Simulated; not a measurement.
# Na2Te, a composed functional: a self-consistent calculation at fixed positions

Program: an electronic-structure code (development build), plane waves with its own PAW datasets. The cell is a crystal's, with a point defect. It was generated, and needn't be a real material.

## Input

Lengths are in Å, energies in eV and positions fractional. Keys for the starting density, mixing and convergence are left out.

```yaml
crystal:
  lattice:
    - [0.003589, 3.659392, 3.64637]
    - [3.614972, 0.002061, 3.647897]
    - [3.612784, 3.658732, 0.004249]
  atoms:
    - { symbol: Na, position: [0.266342, 0.298568, 0.220506] }
    - { symbol: Te, position: [0.785432, 0.733111, 0.70906] }
    - { symbol: Na, position: [0.011404, 0.957522, 0.931285] }
kpoints:
  mp_grid: { grid: [4, 4, 4], shift: [0.0, 0.0, 0.0] }
magnetization:
  spin_polarized: false
scf:
  occupations: { method: tetrahedron }
  lower_state_search: "off"
hamiltonian:
  pseudopotentials: { kind: paw }
  xc: { exchange: { rpw86: 0.18, slater: 0.82 }, correlation: lyp }
basis:
  ecutwfc: 420
```

## Result

- Free energy: -9739.7046 eV per cell, -3246.5682 eV per atom (its zero depends on the PAW datasets)
- Valence electrons: 34
- k-points at the start of the run: 36
- Spin: not polarised

Electrons near each atom are the smooth valence density's integral over a sphere (radii in Å: Na 1.40, Te 1.40). The spheres may overlap, only waves up to 11 Å⁻¹ are summed, and the values aren't ionic charges.

| Atom | Electrons |
|---|---|
| Na 1 | 8.18 |
| Te 2 | 14.12 |
| Na 3 | 8.34 |

Long-wave Fourier components of the smooth valence density, as its integral over the cell times exp(-iG·r), in electrons:

| h k l | d, Å | Re | Im |
|---|---|---|---|
| 1 1 1 | 4.205 | 9.32 | -0.36 |
| 0 1 0 | 4.202 | 3.62 | 6.87 |
| 1 0 0 | 4.199 | 9.29 | 3.84 |
| 0 0 1 | 4.198 | 5.02 | 7.46 |
| 1 0 1 | 3.658 | -11.4 | 1.55 |
| 1 1 0 | 3.645 | -10.4 | 5.48 |
| 0 1 1 | 3.612 | -11.7 | 1.57 |
| 2 1 1 | 2.583 | 19.2 | 0.62 |
| 0 1 -1 | 2.581 | 19.6 | -5.16 |
| 1 1 2 | 2.571 | 16.6 | 8.26 |
| 1 -1 0 | 2.570 | 19.5 | -3.40 |
| 1 2 1 | 2.568 | 17.0 | 3.64 |
| 1 0 -1 | 2.564 | 18.5 | -8.44 |
| 2 1 2 | 2.204 | 1.14 | 5.68 |

This state isn't known to be the ground state.
